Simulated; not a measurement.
# Sr2N4H8, r2SCAN: a self-consistent calculation at fixed positions

Program: an electronic-structure code (development build), plane waves with its own PAW datasets. The cell is strained, with displaced atoms. It was generated, and needn't be a real material.

## Input

Lengths are in Å, energies in eV and positions fractional. Keys for the starting density, mixing and convergence are left out.

```yaml
crystal:
  lattice:
    - [0.047454, 5.537876, -0.073398]
    - [5.477776, 0.047454, 0.020823]
    - [2.741776, 2.866116, -5.551582]
  atoms:
    - { symbol: Sr, position: [0.989119, 0.986269, 0.012495] }
    - { symbol: Sr, position: [0.765353, 0.247905, 0.495029] }
    - { symbol: "N", position: [0.230691, 0.222056, 0.534273] }
    - { symbol: "N", position: [0.98812, 0.482048, 0.023579] }
    - { symbol: "N", position: [0.512909, 0.009607, 0.972806] }
    - { symbol: "N", position: [0.766611, 0.772851, 0.470091] }
    - { symbol: H, position: [0.862086, 0.703146, 0.601238] }
    - { symbol: H, position: [0.429022, 0.784365, 0.114203] }
    - { symbol: H, position: [0.529169, 0.696356, 0.607017] }
    - { symbol: H, position: [0.451609, 0.104339, 0.103257] }
    - { symbol: H, position: [0.886155, 0.545382, 0.910895] }
    - { symbol: H, position: [0.319166, 0.147387, 0.393547] }
    - { symbol: H, position: [0.21105, 0.550936, 0.890532] }
    - { symbol: H, position: [0.297951, 0.455072, 0.395501] }
kpoints:
  mp_grid: { grid: [4, 4, 3], shift: [0.5, 0.5, 0.5] }
magnetization:
  spin_polarized: false
scf:
  occupations: { method: fermi_dirac }
  lower_state_search: "off"
hamiltonian:
  pseudopotentials: { kind: paw }
  xc: r2scan
basis:
  ecutwfc: 500
```

## Result

- Free energy: -8784.1360 eV per cell, -627.4383 eV per atom (its zero depends on the PAW datasets)
- Energy extrapolated to zero smearing: -8784.1360 eV per cell
- Valence electrons: 48
- k-points at the start of the run: 24
- Spin: not polarised

Electrons near each atom are the smooth valence density's integral over a sphere (radii in Å: Sr 1.40, N 1.02, H 0.66). The spheres may overlap, only waves up to 11 Å⁻¹ are summed, and the values aren't ionic charges.

| Atom | Electrons |
|---|---|
| Sr 1 | 8.04 |
| Sr 2 | 8.03 |
| N 3 | 4.99 |
| N 4 | 5.08 |
| N 5 | 4.99 |
| N 6 | 4.96 |
| H 7 | 0.75 |
| H 8 | 0.77 |
| H 9 | 0.73 |
| H 10 | 0.80 |
| H 11 | 0.85 |
| H 12 | 0.83 |
| H 13 | 0.81 |
| H 14 | 0.74 |

Long-wave Fourier components of the smooth valence density, as the integral over the cell of the density times exp(-iG·r), in electrons:

| h k l | d, Å | Re | Im |
|---|---|---|---|
| 0 0 1 | 5.524 | 0.07 | -0.68 |
| 1 0 1 | 5.003 | 6.29 | -6.58 |
| 0 1 0 | 4.923 | 7.27 | -5.97 |
| 1 0 0 | 4.897 | 7.39 | 6.79 |
| 0 1 1 | 4.892 | 5.77 | 6.49 |
| 1 1 1 | 3.928 | -0.01 | 0.51 |
| 1 -1 0 | 3.860 | -0.11 | 0.71 |
| 1 1 2 | 3.221 | -6.89 | -0.55 |
| 1 -1 1 | 3.200 | -6.69 | -0.55 |
| 1 1 0 | 3.181 | -6.52 | 0.10 |
| 1 -1 -1 | 3.129 | -6.61 | -0.28 |
| 1 0 2 | 3.104 | 4.21 | 3.94 |
| 0 1 -1 | 3.067 | 3.39 | 4.86 |
| 0 1 2 | 3.045 | 4.46 | -4.63 |

This state isn't known to be the ground state.
